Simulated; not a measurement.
# NH7Ca2, a composed functional: a self-consistent calculation at fixed positions

Program: an electronic-structure code (development build), plane waves with its own PAW datasets. The cell is a known structure type with other elements put in, then strained and with its atoms displaced. It was generated, and needn't be a real material.

## Input

Lengths are in Å, energies in eV and positions fractional. Keys for the starting density, mixing and convergence are left out.

```yaml
crystal:
  lattice:
    - [0.722453, 3.201695, 2.723821]
    - [2.495031, -3.44329, 2.786327]
    - [3.208847, 3.396532, -2.759373]
  atoms:
    - { symbol: "N", position: [0.457289, 0.030987, 0.93108] }
    - { symbol: H, position: [0.888253, 0.75638, 0.420434] }
    - { symbol: H, position: [0.633348, 0.72309, 0.695046] }
    - { symbol: Ca, position: [0.923313, 0.545089, 0.160903] }
    - { symbol: Ca, position: [0.066399, 0.018771, 0.488088] }
    - { symbol: H, position: [0.423822, 0.55784, 0.603063] }
    - { symbol: H, position: [0.757535, 0.606192, 0.800898] }
    - { symbol: H, position: [0.31572, 0.995285, 0.130219] }
    - { symbol: H, position: [0.291215, 0.115382, 0.850241] }
    - { symbol: H, position: [0.662114, 0.202102, 0.98947] }
kpoints:
  mp_grid: { grid: [4, 4, 4], shift: [0.0, 0.5, 0.5] }
magnetization:
  spin_polarized: false
scf:
  occupations: { method: fermi_dirac }
  lower_state_search: "off"
hamiltonian:
  pseudopotentials: { kind: paw }
  xc: { exchange: b88, correlation: none }
basis:
  ecutwfc: 420
```

## Result

- Free energy: -4073.0067 eV per cell, -407.3007 eV per atom (its zero depends on the PAW datasets)
- Energy extrapolated to zero smearing: -4072.9692 eV per cell
- Valence electrons: 32
- k-points at the start of the run: 32
- Spin: not polarised

Electrons near each atom are the smooth valence density's integral over a sphere (radii in Å: N 1.02, H 0.66, Ca 1.40). The spheres may overlap, only waves up to 11 Å⁻¹ are summed, and the values aren't ionic charges.

| Atom | Electrons |
|---|---|
| N 1 | 5.05 |
| H 2 | 1.10 |
| H 3 | 0.55 |
| Ca 4 | 9.17 |
| Ca 5 | 9.08 |
| H 6 | 0.62 |
| H 7 | 0.65 |
| H 8 | 0.78 |
| H 9 | 0.86 |
| H 10 | 0.77 |

Long-wave Fourier components of the smooth valence density, as its integral over the cell times exp(-iG·r), in electrons:

| h k l | d, Å | Re | Im |
|---|---|---|---|
| 0 0 1 | 4.804 | 0.59 | -3.33 |
| 0 1 0 | 4.629 | 4.27 | 1.87 |
| 0 1 -1 | 4.330 | -7.06 | -6.54 |
| 1 0 0 | 4.133 | 7.36 | 0.28 |
| 1 0 1 | 3.578 | -4.55 | -4.84 |
| 1 -1 1 | 3.312 | -16.2 | 0.21 |
| 1 1 0 | 3.129 | -5.23 | -5.17 |
| 1 -1 0 | 3.039 | -0.22 | -8.86 |
| 1 0 -1 | 2.821 | -7.19 | 9.09 |
| 0 1 1 | 2.810 | -2.78 | 3.11 |
| 1 1 -1 | 2.747 | -10.3 | -1.30 |
| 0 1 -2 | 2.611 | 7.32 | -9.74 |
| 0 2 -1 | 2.526 | 0.60 | 1.09 |
| 1 1 1 | 2.513 | -9.28 | 3.10 |

This state isn't known to be the ground state.
